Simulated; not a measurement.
# OB, a composed functional: a self-consistent calculation at fixed positions

Program: an electronic-structure code (development build), plane waves with its own PAW datasets. The cell is a known structure type with other elements put in, then strained and with its atoms displaced. It was generated, and needn't be a real material.

## Input

Lengths are in Å, energies in eV and positions fractional. Keys for the starting density, mixing and convergence are left out.

```yaml
crystal:
  lattice:
    - [0.050314, 1.842992, 1.914012]
    - [1.898962, 0.035653, 1.928672]
    - [1.931082, 1.889772, 0.003533]
  atoms:
    - { symbol: O, position: [0.522277, 0.455179, 0.47405] }
    - { symbol: B, position: [0.954185, 0.9745, 0.042755] }
kpoints:
  mp_grid: { grid: [8, 8, 8], shift: [0.5, 0.5, 0.5] }
magnetization:
  spin_polarized: false
scf:
  occupations: { method: fermi_dirac }
  lower_state_search: "off"
hamiltonian:
  pseudopotentials: { kind: paw }
  xc: { exchange: { slater: 0.68, rpbe: 0.32 }, correlation: pbe }
basis:
  ecutwfc: 420
```

## Result

- Free energy: -700.3633 eV per cell, -350.1816 eV per atom (its zero depends on the PAW datasets)
- Energy extrapolated to zero smearing: -700.3492 eV per cell
- Valence electrons: 9
- k-points at the start of the run: 256
- Spin: not polarised

Electrons near each atom are the smooth valence density's integral over a sphere (radii in Å: O 0.95, B 1.15). The spheres may overlap, only waves up to 11 Å⁻¹ are summed, and the values aren't ionic charges.

| Atom | Electrons |
|---|---|
| O 1 | 5.67 |
| B 2 | 2.80 |

Long-wave Fourier components of the smooth valence density, as its integral over the cell times exp(-iG·r), in electrons:

| h k l | d, Å | Re | Im |
|---|---|---|---|
| 1 1 1 | 2.212 | -2.60 | -0.88 |
| 0 0 1 | 2.207 | -2.70 | -0.64 |
| 0 1 0 | 2.155 | -2.57 | -0.80 |
| 1 0 0 | 2.133 | -2.65 | 0.55 |
| 1 1 0 | 1.919 | 3.09 | 0.52 |
| 0 1 1 | 1.888 | 2.77 | 1.20 |
| 1 0 1 | 1.847 | 2.93 | 0.07 |
| 1 2 1 | 1.353 | 1.13 | 0.76 |
| 1 1 2 | 1.351 | 1.20 | 0.64 |
| 1 0 -1 | 1.340 | 1.26 | -0.42 |
| 0 1 -1 | 1.335 | 1.31 | 0.14 |
| 2 1 1 | 1.327 | 1.27 | 0.20 |
| 1 -1 0 | 1.292 | 1.05 | -0.50 |
| 2 2 1 | 1.157 | -0.79 | -0.44 |

This state isn't known to be the ground state.
